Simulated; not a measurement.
# Fe6Ge6Mg, PBE: a self-consistent calculation at fixed positions

Program: an electronic-structure code (development build), plane waves with its own PAW datasets. The cell is strained, with displaced atoms. It was generated, and needn't be a real material.

## Input

Lengths are in Å, energies in eV and positions fractional. Keys for the starting density, mixing and convergence are left out.

```yaml
crystal:
  lattice:
    - [2.533045, 4.366609, -0.046076]
    - [-2.286481, 4.224254, -0.001126]
    - [-0.071368, -0.043269, 8.12998]
  atoms:
    - { symbol: Fe, position: [0.459898, 0.507817, 0.271844] }
    - { symbol: Fe, position: [0.506183, 0.023694, 0.255539] }
    - { symbol: Fe, position: [0.032275, 0.453517, 0.227241] }
    - { symbol: Fe, position: [0.999221, 0.507168, 0.736715] }
    - { symbol: Fe, position: [0.508149, 0.940266, 0.752626] }
    - { symbol: Fe, position: [0.518115, 0.465626, 0.737248] }
    - { symbol: Ge, position: [0.319604, 0.368046, 0.009415] }
    - { symbol: Ge, position: [0.685433, 0.675817, 0.988727] }
    - { symbol: Mg, position: [0.923302, 0.093103, 0.000774] }
    - { symbol: Ge, position: [0.948565, 0.026311, 0.356104] }
    - { symbol: Ge, position: [0.027112, 0.014973, 0.656446] }
    - { symbol: Ge, position: [0.305938, 0.341091, 0.503544] }
    - { symbol: Ge, position: [0.711986, 0.662183, 0.476261] }
kpoints:
  mp_grid: { grid: [4, 5, 3], shift: [0.5, 0.5, 0.5] }
magnetization:
  spin_polarized: false
scf:
  occupations: { method: fermi_dirac }
  lower_state_search: "off"
hamiltonian:
  pseudopotentials: { kind: paw }
  xc: pbe
basis:
  ecutwfc: 420
```

## Result

- Free energy: -54574.4597 eV per cell, -4198.0354 eV per atom (its zero depends on the PAW datasets)
- Energy extrapolated to zero smearing: -54574.1598 eV per cell
- Valence electrons: 190
- k-points at the start of the run: 30
- Spin: not polarised

Electrons near each atom are the smooth valence density's integral over a sphere (radii in Å: Fe 1.40, Ge 1.40, Mg 1.40). The spheres may overlap, only waves up to 11 Å⁻¹ are summed, and the values aren't ionic charges.

| Atom | Electrons |
|---|---|
| Fe 1 | 16.34 |
| Fe 2 | 16.49 |
| Fe 3 | 16.48 |
| Fe 4 | 16.37 |
| Fe 5 | 16.38 |
| Fe 6 | 16.22 |
| Ge 7 | 13.39 |
| Ge 8 | 13.41 |
| Mg 9 | 9.14 |
| Ge 10 | 13.29 |
| Ge 11 | 13.34 |
| Ge 12 | 13.47 |
| Ge 13 | 13.41 |

Long-wave Fourier components of the smooth valence density, as the integral over the cell of the density times exp(-iG·r), in electrons:

| h k l | d, Å | Re | Im |
|---|---|---|---|
| 0 0 1 | 8.129 | -8.65 | -0.74 |
| 1 0 0 | 4.306 | -13.3 | 2.76 |
| 1 1 0 | 4.290 | -22.5 | 2.42 |
| 0 1 0 | 4.097 | -22.3 | -8.04 |
| 0 0 2 | 4.064 | -32.9 | 0.42 |
| 1 0 -1 | 3.838 | -1.64 | 1.37 |
| 1 1 -1 | 3.810 | -14.8 | -2.03 |
| 1 1 1 | 3.778 | 4.63 | 1.14 |
| 1 0 1 | 3.772 | -6.97 | 3.38 |
| 0 1 1 | 3.674 | -12.5 | -1.13 |
| 0 1 -1 | 3.644 | 2.64 | -1.50 |
| 1 0 -2 | 2.987 | 19.4 | 13.9 |
| 1 1 -2 | 2.965 | 1.43 | -2.46 |
| 1 1 2 | 2.936 | 1.38 | 4.81 |

This state isn't known to be the ground state. Spin polarisation was switched off, and a magnetic state may lie much lower.
